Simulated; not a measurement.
# AlN, a composed functional: a self-consistent calculation at fixed positions

Program: an electronic-structure code (development build), plane waves with its own PAW datasets. The cell is a known structure type with other elements put in, at an estimated volume. It was generated, and needn't be a real material.

## Input

Lengths are in Å, energies in eV and positions fractional. Keys for the starting density, mixing and convergence are left out.

```yaml
crystal:
  lattice:
    - [2.848318, 0.0, 0.0]
    - [0.0, 2.848318, 0.0]
    - [0.0, 0.0, 2.848318]
  atoms:
    - { symbol: Al, position: [0.0, 0.0, 0.0] }
    - { symbol: "N", position: [0.5, 0.5, 0.5] }
kpoints:
  mp_grid: { grid: [4, 4, 4], shift: [0, 0, 0] }
magnetization:
  spin_polarized: false
scf:
  occupations: { method: fermi_dirac }
hamiltonian:
  pseudopotentials: { kind: paw }
  xc: { exchange: pbe, correlation: pbe, exx: { coeff: 0.257 } }
basis:
  ecutwfc: 420
```

## Result

The hybrid ran on the mesh above. Its free energy and density were then corrected to a 6×6×6 mesh, by adding the change that a PBE run showed between the two meshes.

- Free energy: -920.1643 eV per cell, -460.0822 eV per atom (its zero depends on the PAW datasets)
- Valence electrons: 8
- k-points at the start of the run: 10
- Spin: not polarised

Electrons near each atom are the smooth valence density's integral over a sphere (radii in Å: Al 1.40, N 1.02). The spheres may overlap, only waves up to 11 Å⁻¹ are summed, and the values aren't ionic charges.

| Atom | Electrons |
|---|---|
| Al 1 | 1.83 |
| N 2 | 4.64 |

Long-wave Fourier components of the smooth valence density, as its integral over the cell times exp(-iG·r), in electrons:

| h k l | d, Å | Re | Im |
|---|---|---|---|
| 0 0 1 | 2.848 | -3.01 | 0.00 |
| 0 1 0 | 2.848 | -3.01 | 0.00 |
| 1 0 0 | 2.848 | -3.01 | 0.00 |
| 0 1 1 | 2.014 | 1.88 | 0.00 |
| 0 1 -1 | 2.014 | 1.88 | 0.00 |
| 1 0 1 | 2.014 | 1.88 | 0.00 |
| 1 0 -1 | 2.014 | 1.88 | 0.00 |
| 1 1 0 | 2.014 | 1.88 | 0.00 |
| 1 -1 0 | 2.014 | 1.88 | 0.00 |
| 1 1 1 | 1.645 | -1.35 | 0.00 |
| 1 1 -1 | 1.645 | -1.35 | 0.00 |
| 1 -1 1 | 1.645 | -1.35 | 0.00 |
| 1 -1 -1 | 1.645 | -1.35 | 0.00 |
| 0 0 2 | 1.424 | 0.69 | 0.00 |

A later search on this cell and these settings reached a state 8.5 meV per atom lower, so the state above isn't the ground state.
